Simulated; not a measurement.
# BaPtAs3, PBE: a self-consistent calculation at fixed positions

Program: an electronic-structure code (development build), plane waves with its own PAW datasets. The cell is a known structure type with other elements put in, then strained and with its atoms displaced. It was generated, and needn't be a real material.

## Input

Lengths are in Å, energies in eV and positions fractional. Keys for the starting density, mixing and convergence are left out.

```yaml
crystal:
  lattice:
    - [0.006459, 4.664981, -0.015808]
    - [4.736989, 0.006459, -0.003775]
    - [2.375956, 2.353446, -5.506515]
  atoms:
    - { symbol: Ba, position: [0.996489, 0.998514, 0.011569] }
    - { symbol: Pt, position: [0.641671, 0.654384, 0.705522] }
    - { symbol: As, position: [0.39068, 0.394518, 0.207578] }
    - { symbol: As, position: [0.735142, 0.25387, 0.48164] }
    - { symbol: As, position: [0.255432, 0.752285, 0.483695] }
kpoints:
  mp_grid: { grid: [4, 4, 4], shift: [0.5, 0.0, 0.5] }
magnetization:
  spin_polarized: false
scf:
  occupations: { method: fermi_dirac }
  lower_state_search: "off"
hamiltonian:
  pseudopotentials: { kind: paw }
  xc: pbe
basis:
  ecutwfc: 420
```

## Result

- Free energy: -33043.6615 eV per cell, -6608.7323 eV per atom (its zero depends on the PAW datasets)
- Energy extrapolated to zero smearing: -33043.6175 eV per cell
- Valence electrons: 73
- k-points at the start of the run: 32
- Spin: not polarised

Electrons near each atom are the smooth valence density's integral over a sphere (radii in Å: Ba 1.40, Pt 1.40, As 1.40). The spheres may overlap, only waves up to 11 Å⁻¹ are summed, and the values aren't ionic charges.

| Atom | Electrons |
|---|---|
| Ba 1 | 7.35 |
| Pt 2 | 16.92 |
| As 3 | 13.93 |
| As 4 | 13.90 |
| As 5 | 13.91 |

Long-wave Fourier components of the smooth valence density, as its integral over the cell times exp(-iG·r), in electrons:

| h k l | d, Å | Re | Im |
|---|---|---|---|
| 0 0 1 | 5.497 | -19.9 | -1.19 |
| 0 1 1 | 4.353 | -13.1 | -3.95 |
| 0 1 0 | 4.348 | -12.0 | 4.19 |
| 1 0 1 | 4.304 | -10.6 | -4.49 |
| 1 0 0 | 4.284 | -14.1 | 3.25 |
| 1 1 1 | 3.328 | 5.41 | -2.34 |
| 1 -1 0 | 3.319 | 5.24 | 0.22 |
| 0 1 2 | 2.901 | 16.5 | 4.53 |
| 0 1 -1 | 2.896 | 17.1 | -5.49 |
| 1 0 2 | 2.891 | 15.0 | 5.08 |
| 1 0 -1 | 2.872 | 17.8 | -4.65 |
| 1 1 2 | 2.854 | 22.1 | 4.75 |
| 1 -1 1 | 2.846 | 21.2 | 3.23 |
| 1 1 0 | 2.840 | 21.4 | -0.16 |

This state isn't known to be the ground state.
